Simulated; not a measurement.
# MnSe, LDA: a self-consistent calculation at fixed positions

Program: an electronic-structure code (development build), plane waves with its own PAW datasets. The cell is a slab in vacuum. It was generated, and needn't be a real material.

## Input

Lengths are in Å, energies in eV and positions fractional. Keys for the starting density, mixing and convergence are left out.

```yaml
crystal:
  lattice:
    - [3.848559, 0.0, 0.0]
    - [2.060855, -3.351503, 0.0]
    - [0.0, 0.0, 13.438575]
  atoms:
    - { symbol: Mn, position: [0.288503, 0.238599, 0.177308] }
    - { symbol: Se, position: [0.591335, 0.596214, 0.062403] }
kpoints:
  mp_grid: { grid: [6, 5, 1], shift: [0.5, 0.5, 0.0] }
magnetization:
  spin_polarized: false
scf:
  occupations: { method: cold, width: 0.0617 }
  lower_state_search: "off"
hamiltonian:
  pseudopotentials: { kind: paw }
  xc: lda
basis:
  ecutwfc: 420
```

## Result

- Free energy: -9220.0824 eV per cell, -4610.0412 eV per atom (its zero depends on the PAW datasets)
- Energy extrapolated to zero smearing: -9220.0829 eV per cell
- Valence electrons: 31
- k-points at the start of the run: 15
- Spin: not polarised

Electrons near each atom are the smooth valence density's integral over a sphere (radii in Å: Mn 1.40, Se 1.40). The spheres may overlap, only waves up to 11 Å⁻¹ are summed, and the values aren't ionic charges.

| Atom | Electrons |
|---|---|
| Mn 1 | 13.87 |
| Se 2 | 14.72 |

Long-wave Fourier components of the smooth valence density, as its integral over the cell times exp(-iG·r), in electrons:

| h k l | d, Å | Re | Im |
|---|---|---|---|
| 0 0 1 | 13.439 | 21.0 | -19.1 |
| 0 0 2 | 6.719 | 2.04 | -21.3 |
| 0 0 3 | 4.479 | -7.24 | -9.86 |
| 1 1 0 | 3.396 | -6.45 | -8.91 |
| 0 0 4 | 3.360 | -3.01 | -0.89 |
| 0 1 0 | 3.352 | -8.73 | -4.38 |
| 1 1 1 | 3.292 | -3.17 | -1.02 |
| 1 1 -1 | 3.292 | 1.68 | -16.9 |
| 1 0 0 | 3.278 | -12.2 | -4.32 |
| 0 1 1 | 3.252 | -15.5 | 4.05 |
| 0 1 -1 | 3.252 | -1.12 | -1.74 |
| 1 0 1 | 3.185 | -16.8 | 6.92 |
| 1 0 -1 | 3.185 | -2.91 | -4.92 |
| 1 1 2 | 3.031 | 3.42 | -2.91 |

This state isn't known to be the ground state.
